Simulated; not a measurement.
# Sn2Gd2, a composed functional +U: a self-consistent calculation at fixed positions

Program: an electronic-structure code (development build), plane waves with its own PAW datasets. The cell is a known structure type with other elements put in, at an estimated volume. It was generated, and needn't be a real material.

## Input

Lengths are in Å, energies in eV and positions fractional. Keys for the starting density, mixing and convergence are left out.

```yaml
crystal:
  lattice:
    - [4.46235994, 0.0, 0.0]
    - [0.0, 4.46235994, 0.0]
    - [0.0, 0.0, 5.65119167]
  atoms:
    - { symbol: Sn, position: [0.0, 0.5, 0.2342] }
    - { symbol: Sn, position: [0.5, 0.0, 0.7658] }
    - { symbol: Gd, position: [0.0, 0.0, 0.0] }
    - { symbol: Gd, position: [0.5, 0.5, 0.0] }
kpoints:
  mp_grid: { grid: [4, 4, 3], shift: [0.0, 0.0, 0.5] }
magnetization:
  spin_polarized: false
scf:
  occupations: { method: fermi_dirac }
hamiltonian:
  pseudopotentials: { kind: paw }
  xc: { exchange: { rpw86: 0.48, rpbe: 0.52 }, correlation: lyp }
  hubbard:
    projectors: all-electron-ortho-atomic
    sites: [{ species: Gd, l: f, u_eff: 7.19 }]
basis:
  ecutwfc: 420
```

## Result

- Free energy: -30793.1326 eV per cell, -7698.2831 eV per atom (its zero depends on the PAW datasets)
- Energy extrapolated to zero smearing: -30793.0597 eV per cell
- Valence electrons: 64
- k-points at the start of the run: 26 (the crystal's symmetry wasn't imposed)
- Spin: not polarised

Electrons near each atom are the smooth valence density's integral over a sphere (radii in Å: Sn 1.40, Gd 1.40). The spheres may overlap, only waves up to 11 Å⁻¹ are summed, and the values aren't ionic charges.

| Atom | Electrons |
|---|---|
| Sn 1 | 12.76 |
| Sn 2 | 12.76 |
| Gd 3 | 16.61 |
| Gd 4 | 16.61 |

Eigenvalues of the Hubbard occupation matrices (for one spin):

- Gd 3 4f: 0.00 0.00 0.00 0.97 0.97 0.98 0.98
- Gd 4 4f: 0.00 0.00 0.00 0.97 0.97 0.98 0.98

Long-wave Fourier components of the smooth valence density, as its integral over the cell times exp(-iG·r), in electrons:

| h k l | d, Å | Re | Im |
|---|---|---|---|
| 0 0 1 | 5.651 | 32.5 | 0.00 |
| 0 1 1 | 3.502 | 0.00 | 18.4 |
| 0 1 -1 | 3.502 | 0.00 | -18.4 |
| 1 0 1 | 3.502 | 0.00 | -18.4 |
| 1 0 -1 | 3.502 | 0.00 | 18.4 |
| 1 1 0 | 3.155 | 5.14 | 0.00 |
| 1 -1 0 | 3.155 | 5.14 | 0.00 |
| 0 0 2 | 2.826 | 5.37 | 0.00 |
| 1 1 1 | 2.755 | 18.1 | 0.00 |
| 1 1 -1 | 2.755 | 18.1 | 0.00 |
| 1 -1 1 | 2.755 | 18.1 | 0.00 |
| 1 -1 -1 | 2.755 | 18.1 | 0.00 |
| 0 1 2 | 2.387 | 0.00 | 2.75 |
| 0 1 -2 | 2.387 | 0.00 | -2.75 |

A later search on this cell and these settings reached a state 1.2 meV per atom lower, so the state above isn't the ground state.
